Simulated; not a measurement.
# Tl2F6SrMo, PBE with spin-orbit coupling: a self-consistent calculation at fixed positions

Program: an electronic-structure code (development build), plane waves with its own PAW datasets. The cell is a known structure type with other elements put in, then strained and with its atoms displaced. It was generated, and needn't be a real material.

## Input

Lengths are in Å, energies in eV and positions fractional. Keys for the starting density, mixing and convergence are left out.

```yaml
crystal:
  lattice:
    - [-0.055875, 4.191777, 4.2226]
    - [4.658515, -0.156426, 4.32315]
    - [4.63593, 4.269742, -0.133841]
  atoms:
    - { symbol: Tl, position: [0.243003, 0.251427, 0.244009] }
    - { symbol: Tl, position: [0.753474, 0.750234, 0.755075] }
    - { symbol: F, position: [0.758395, 0.237619, 0.236067] }
    - { symbol: F, position: [0.233354, 0.77085, 0.233838] }
    - { symbol: F, position: [0.229804, 0.759917, 0.764424] }
    - { symbol: F, position: [0.764624, 0.244601, 0.763514] }
    - { symbol: F, position: [0.244081, 0.22939, 0.769839] }
    - { symbol: F, position: [0.75471, 0.769535, 0.236734] }
    - { symbol: Sr, position: [0.50463, 0.49806, 0.498942] }
    - { symbol: Mo, position: [0.006073, 0.987342, 0.007232] }
kpoints:
  mp_grid: { grid: [4, 4, 4], shift: [0.5, 0.5, 0.0] }
magnetization:
  noncollinear: true
  spin_orbit: true
scf:
  occupations: { method: gaussian, width: 0.018 }
hamiltonian:
  pseudopotentials: { kind: paw_fr }
  xc: pbe
basis:
  ecutwfc: 420
```

## Result

- Free energy: -36316.3939 eV per cell, -3631.6394 eV per atom (its zero depends on the PAW datasets)
- Energy extrapolated to zero smearing: -36316.3927 eV per cell
- Valence electrons: 92
- k-points at the start of the run: 32
- Spin: spinor wavefunctions, with every site's spin moment under 0.01 μB

Electrons near each atom are the smooth valence density's integral over a sphere (radii in Å: Tl 1.40, F 0.96, Sr 1.40, Mo 1.40). The spheres may overlap, only waves up to 11 Å⁻¹ are summed, and the values aren't ionic charges.

| Atom | Electrons |
|---|---|
| Tl 1 | 11.13 |
| Tl 2 | 11.14 |
| F 3 | 6.67 |
| F 4 | 6.75 |
| F 5 | 6.68 |
| F 6 | 6.72 |
| F 7 | 6.72 |
| F 8 | 6.74 |
| Sr 9 | 8.21 |
| Mo 10 | 12.73 |

Long-wave Fourier components of the smooth valence density, as its integral over the cell times exp(-iG·r), in electrons:

| h k l | d, Å | Re | Im |
|---|---|---|---|
| 0 1 0 | 5.231 | 7.30 | 0.72 |
| 0 0 1 | 5.197 | 8.20 | -0.53 |
| 1 0 0 | 5.060 | 7.27 | -0.13 |
| 1 1 1 | 4.979 | 5.48 | 0.01 |
| 0 1 1 | 4.675 | 10.9 | -0.27 |
| 1 1 0 | 4.335 | 10.9 | 0.14 |
| 1 0 1 | 4.304 | 10.9 | -1.19 |
| 1 -1 0 | 3.195 | 16.8 | -1.86 |
| 1 0 -1 | 3.192 | 16.8 | -0.73 |
| 1 2 1 | 3.166 | 16.5 | -0.72 |
| 0 1 -1 | 3.141 | 16.7 | 1.39 |
| 1 1 2 | 3.139 | 16.4 | -0.81 |
| 2 1 1 | 2.974 | 15.2 | 1.05 |
| 0 2 1 | 2.800 | 2.31 | 0.55 |

A later search on this cell and these settings reached a state 117 meV per atom lower, so the state above isn't the ground state.
